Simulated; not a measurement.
# Se8Pr6, r2SCAN: a self-consistent calculation at fixed positions

Program: an electronic-structure code (development build), plane waves with its own PAW datasets. The cell matches entry 1537786 of the Crystallography Open Database, at 1.035 times its volume per atom.

## Input

Lengths are in Å, energies in eV and positions fractional. Keys for the starting density, mixing and convergence are left out.

```yaml
crystal:
  lattice:
    - [-4.503558, 4.503558, 4.503558]
    - [4.503558, -4.503558, 4.503558]
    - [4.503558, 4.503558, -4.503558]
  atoms:
    - { symbol: Se, position: [0.166, 0.166, 0.166] }
    - { symbol: Se, position: [0.834, 0.5, 0.0] }
    - { symbol: Se, position: [0.5, 0.0, 0.334] }
    - { symbol: Se, position: [0.0, 0.834, 0.5] }
    - { symbol: Se, position: [0.334, 0.5, 0.0] }
    - { symbol: Se, position: [0.666, 0.666, 0.666] }
    - { symbol: Se, position: [0.0, 0.334, 0.5] }
    - { symbol: Se, position: [0.5, 0.0, 0.834] }
    - { symbol: Pr, position: [0.25, 0.625, 0.375] }
    - { symbol: Pr, position: [0.375, 0.25, 0.625] }
    - { symbol: Pr, position: [0.75, 0.875, 0.125] }
    - { symbol: Pr, position: [0.125, 0.75, 0.875] }
    - { symbol: Pr, position: [0.625, 0.375, 0.25] }
    - { symbol: Pr, position: [0.875, 0.125, 0.75] }
kpoints:
  mp_grid: { grid: [3, 3, 3], shift: [0.5, 0.5, 0.5] }
magnetization:
  spin_polarized: false
scf:
  occupations: { method: gaussian, width: 0.0774 }
hamiltonian:
  pseudopotentials: { kind: paw }
  xc: r2scan
basis:
  ecutwfc: 500
```

## Result

- Free energy: -85538.2895 eV per cell, -6109.8778 eV per atom (its zero depends on the PAW datasets)
- Energy extrapolated to zero smearing: -85538.1081 eV per cell
- Valence electrons: 206
- k-points at the start of the run: 14 (the crystal's symmetry wasn't imposed)
- Spin: not polarised

Electrons near each atom are the smooth valence density's integral over a sphere (radii in Å: Se 1.40, Pr 1.40). The spheres may overlap, only waves up to 11 Å⁻¹ are summed, and the values aren't ionic charges.

| Atom | Electrons |
|---|---|
| Se 1 | 15.12 |
| Se 2 | 15.12 |
| Se 3 | 15.13 |
| Se 4 | 15.13 |
| Se 5 | 15.12 |
| Se 6 | 15.12 |
| Se 7 | 15.13 |
| Se 8 | 15.13 |
| Pr 9 | 10.35 |
| Pr 10 | 10.35 |
| Pr 11 | 10.35 |
| Pr 12 | 10.35 |
| Pr 13 | 10.35 |
| Pr 14 | 10.35 |

Long-wave Fourier components of the smooth valence density, as its integral over the cell times exp(-iG·r), in electrons:

| h k l | d, Å | Re | Im |
|---|---|---|---|
| 0 0 1 | 6.369 | 0.04 | 0.02 |
| 0 1 0 | 6.369 | -0.04 | -0.02 |
| 1 0 -1 | 6.369 | 0.04 | -0.02 |
| 1 -1 0 | 6.369 | 0.04 | -0.02 |
| 1 1 -1 | 4.504 | -0.03 | 0.00 |
| 1 -1 1 | 4.504 | 0.03 | 0.00 |
| 0 1 1 | 3.677 | -22.4 | -1.24 |
| 0 1 -2 | 3.677 | -22.5 | -1.27 |
| 0 2 -1 | 3.677 | 22.5 | -1.27 |
| 1 0 1 | 3.677 | -22.4 | -1.24 |
| 1 0 -2 | 3.677 | 22.5 | 1.29 |
| 1 1 0 | 3.677 | -22.4 | -1.24 |
| 1 1 -2 | 3.677 | 22.5 | 1.27 |
| 1 -2 0 | 3.677 | -22.5 | -1.29 |

This state isn't known to be the ground state.
